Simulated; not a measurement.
# Si2Er2Al, PBE: a self-consistent calculation at fixed positions

Program: an electronic-structure code (development build), plane waves with its own PAW datasets. The cell matches entry 1526750 of the Crystallography Open Database, at 1.019 times its volume per atom.

## Input

Lengths are in Å, energies in eV and positions fractional. Keys for the starting density, mixing and convergence are left out.

```yaml
crystal:
  lattice:
    - [0.0, 0.0, 4.036023]
    - [4.291105, -2.877339, 2.018012]
    - [4.291105, 2.877339, -2.018012]
  atoms:
    - { symbol: Si, position: [0.79, 0.71, 0.29] }
    - { symbol: Si, position: [0.21, 0.29, 0.71] }
    - { symbol: Er, position: [0.5, 0.71218, 0.71218] }
    - { symbol: Er, position: [0.5, 0.28782, 0.28782] }
    - { symbol: Al, position: [0.0, 0.0, 0.0] }
kpoints:
  mp_grid: { grid: [5, 4, 4], shift: [0.5, 0.5, 0.5] }
magnetization:
  spin_polarized: false
scf:
  occupations: { method: fermi_dirac }
  lower_state_search: "off"
hamiltonian:
  pseudopotentials: { kind: paw }
  xc: pbe
basis:
  ecutwfc: 420
```

## Result

- Free energy: -25984.1889 eV per cell, -5196.8378 eV per atom (its zero depends on the PAW datasets)
- Energy extrapolated to zero smearing: -25983.6419 eV per cell
- Valence electrons: 55
- k-points at the start of the run: 26
- Spin: not polarised

Electrons near each atom are the smooth valence density's integral over a sphere (radii in Å: Si 1.40, Er 1.40, Al 1.40). The spheres may overlap, only waves up to 11 Å⁻¹ are summed, and the values aren't ionic charges.

| Atom | Electrons |
|---|---|
| Si 1 | 3.49 |
| Si 2 | 3.49 |
| Er 3 | 20.07 |
| Er 4 | 20.07 |
| Al 5 | 2.14 |

Long-wave Fourier components of the smooth valence density, as its integral over the cell times exp(-iG·r), in electrons:

| h k l | d, Å | Re | Im |
|---|---|---|---|
| 0 0 1 | 4.780 | -8.21 | 0.00 |
| 0 1 0 | 4.780 | -8.21 | 0.00 |
| 0 1 1 | 4.291 | -25.4 | 0.00 |
| 1 0 -1 | 3.652 | 5.16 | 0.00 |
| 1 1 0 | 3.652 | 5.16 | 0.00 |
| 1 0 0 | 3.304 | -29.4 | 0.00 |
| 1 1 -1 | 3.304 | -29.4 | 0.00 |
| 0 1 -1 | 2.877 | 26.9 | 0.00 |
| 1 0 -2 | 2.618 | 24.0 | 0.00 |
| 1 1 1 | 2.618 | 24.0 | 0.00 |
| 1 2 0 | 2.618 | 24.0 | 0.00 |
| 1 -1 -1 | 2.618 | 24.0 | 0.00 |
| 0 1 2 | 2.562 | 16.8 | 0.00 |
| 0 2 1 | 2.562 | 16.8 | 0.00 |

This state isn't known to be the ground state.
